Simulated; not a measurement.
# Cr, a composed functional: a self-consistent calculation at fixed positions

Program: an electronic-structure code (development build), plane waves with its own PAW datasets. The system is an isolated atom, molecule or cluster in a periodic box.

## Input

Lengths are in Å, energies in eV and positions fractional. Keys for the starting density, mixing and convergence are left out.

```yaml
crystal:
  lattice:
    - [10.887304, 0.0, 0.0]
    - [0.0, 10.887304, 0.0]
    - [0.0, 0.0, 10.887304]
  atoms:
    - { symbol: Cr, position: [0.5, 0.5, 0.5], spin: 4.0 }
kpoints:
  mp_grid: { grid: [1, 1, 1], shift: [0.0, 0.0, 0.0] }
magnetization:
  spin_polarized: true
scf:
  occupations: { method: gaussian, width: 0.0339 }
hamiltonian:
  pseudopotentials: { kind: paw }
  xc:
    exchange: { pbe: { weight: 1.0, kappa: 0.524, mu: 0.1516 } }
    correlation: lyp
basis:
  ecutwfc: 420
```

## Result

- Free energy: -3348.5266 eV per cell, -3348.5266 eV per atom (its zero depends on the PAW datasets)
- Energy extrapolated to zero smearing: -3348.5266 eV per cell
- Valence electrons: 14
- k-points at the start of the run: 1
- Spin: collinear
- Total spin moment of the cell: about 6.0 μB

Electrons near each atom are the smooth valence density's integral over a sphere (radii in Å: Cr 1.40). The spheres may overlap, only waves up to 11 Å⁻¹ are summed, and the values aren't ionic charges. The spin moments are the program's own, from other spheres that don't overlap.

| Atom | Electrons | Spin moment, μB |
|---|---|---|
| Cr 1 | 12.77 | 6.00 |

Long-wave Fourier components of the smooth valence density, as its integral over the cell times exp(-iG·r), in electrons:

| h k l | d, Å | Re | Im |
|---|---|---|---|
| 0 0 1 | 10.887 | -13.5 | 0.00 |
| 0 1 0 | 10.887 | -13.5 | 0.00 |
| 1 0 0 | 10.887 | -13.5 | 0.00 |
| 0 1 1 | 7.699 | 13.0 | 0.00 |
| 0 1 -1 | 7.699 | 13.0 | 0.00 |
| 1 0 1 | 7.699 | 13.0 | 0.00 |
| 1 0 -1 | 7.699 | 13.0 | 0.00 |
| 1 1 0 | 7.699 | 13.0 | 0.00 |
| 1 -1 0 | 7.699 | 13.0 | 0.00 |
| 1 1 1 | 6.286 | -12.5 | 0.00 |
| 1 1 -1 | 6.286 | -12.5 | 0.00 |
| 1 -1 1 | 6.286 | -12.5 | 0.00 |
| 1 -1 -1 | 6.286 | -12.5 | 0.00 |
| 0 0 2 | 5.444 | 12.1 | 0.00 |

This state isn't known to be the ground state.
